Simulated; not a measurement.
# PrBRh3, r2SCAN: a self-consistent calculation at fixed positions

Program: an electronic-structure code (development build), plane waves with its own PAW datasets. The cell is a slab in vacuum. It was generated, and needn't be a real material.

## Input

Lengths are in Å, energies in eV and positions fractional. Keys for the starting density, mixing and convergence are left out.

```yaml
crystal:
  lattice:
    - [4.388492, 0.0, 0.0]
    - [-0.007067, -4.342963, 0.0]
    - [0.0, 0.0, 19.21639544]
  atoms:
    - { symbol: Pr, position: [0.994858, 0.033725, 0.55766939] }
    - { symbol: B, position: [0.505166, 0.516761, 0.4472792] }
    - { symbol: Rh, position: [0.504851, 0.986659, 0.44233062] }
    - { symbol: Rh, position: [0.992681, 0.501796, 0.44499402] }
    - { symbol: Rh, position: [0.483418, 0.506339, 0.5569071] }
kpoints:
  mp_grid: { grid: [4, 4, 1], shift: [0.0, 0.5, 0.0] }
magnetization:
  spin_polarized: false
scf:
  occupations: { method: fermi_dirac, width: 0.0295 }
  lower_state_search: standard
hamiltonian:
  pseudopotentials: { kind: paw }
  xc: r2scan
efield:
  axis: 3
  dipole_correction: true
  amplitude: -0.246
basis:
  ecutwfc: 500
```

## Result

- Free energy: -26348.0079 eV per cell, -5269.6016 eV per atom (its zero depends on the PAW datasets)
- Energy extrapolated to zero smearing: -26347.9879 eV per cell
- Valence electrons: 67
- k-points at the start of the run: 8
- Spin: not polarised

Electrons near each atom are the smooth valence density's integral over a sphere (radii in Å: Pr 1.40, B 1.15, Rh 1.40). The spheres may overlap, only waves up to 11 Å⁻¹ are summed, and the values aren't ionic charges.

| Atom | Electrons |
|---|---|
| Pr 1 | 10.33 |
| B 2 | 2.94 |
| Rh 3 | 16.16 |
| Rh 4 | 16.14 |
| Rh 5 | 16.18 |

Long-wave Fourier components of the smooth valence density, as the integral over the cell of the density times exp(-iG·r), in electrons:

| h k l | d, Å | Re | Im |
|---|---|---|---|
| 0 0 1 | 19.216 | -61.9 | -2.23 |
| 0 0 2 | 9.608 | 47.8 | 4.33 |
| 0 0 3 | 6.405 | -28.5 | -6.01 |
| 0 0 4 | 4.804 | 8.18 | 6.94 |
| 1 0 0 | 4.388 | -7.32 | -0.04 |
| 0 1 0 | 4.343 | -7.56 | 0.32 |
| 1 0 1 | 4.278 | 7.52 | -0.98 |
| 1 0 -1 | 4.278 | 5.96 | 1.05 |
| 0 1 1 | 4.236 | 8.05 | -1.80 |
| 0 1 -1 | 4.236 | 6.18 | 1.19 |
| 1 0 2 | 3.992 | -6.56 | 1.97 |
| 1 0 -2 | 3.992 | -3.72 | -2.01 |
| 0 1 2 | 3.958 | -7.55 | 3.03 |
| 0 1 -2 | 3.958 | -4.21 | -2.51 |

This state isn't known to be the ground state. Spin polarisation was switched off, and a magnetic state may lie much lower.
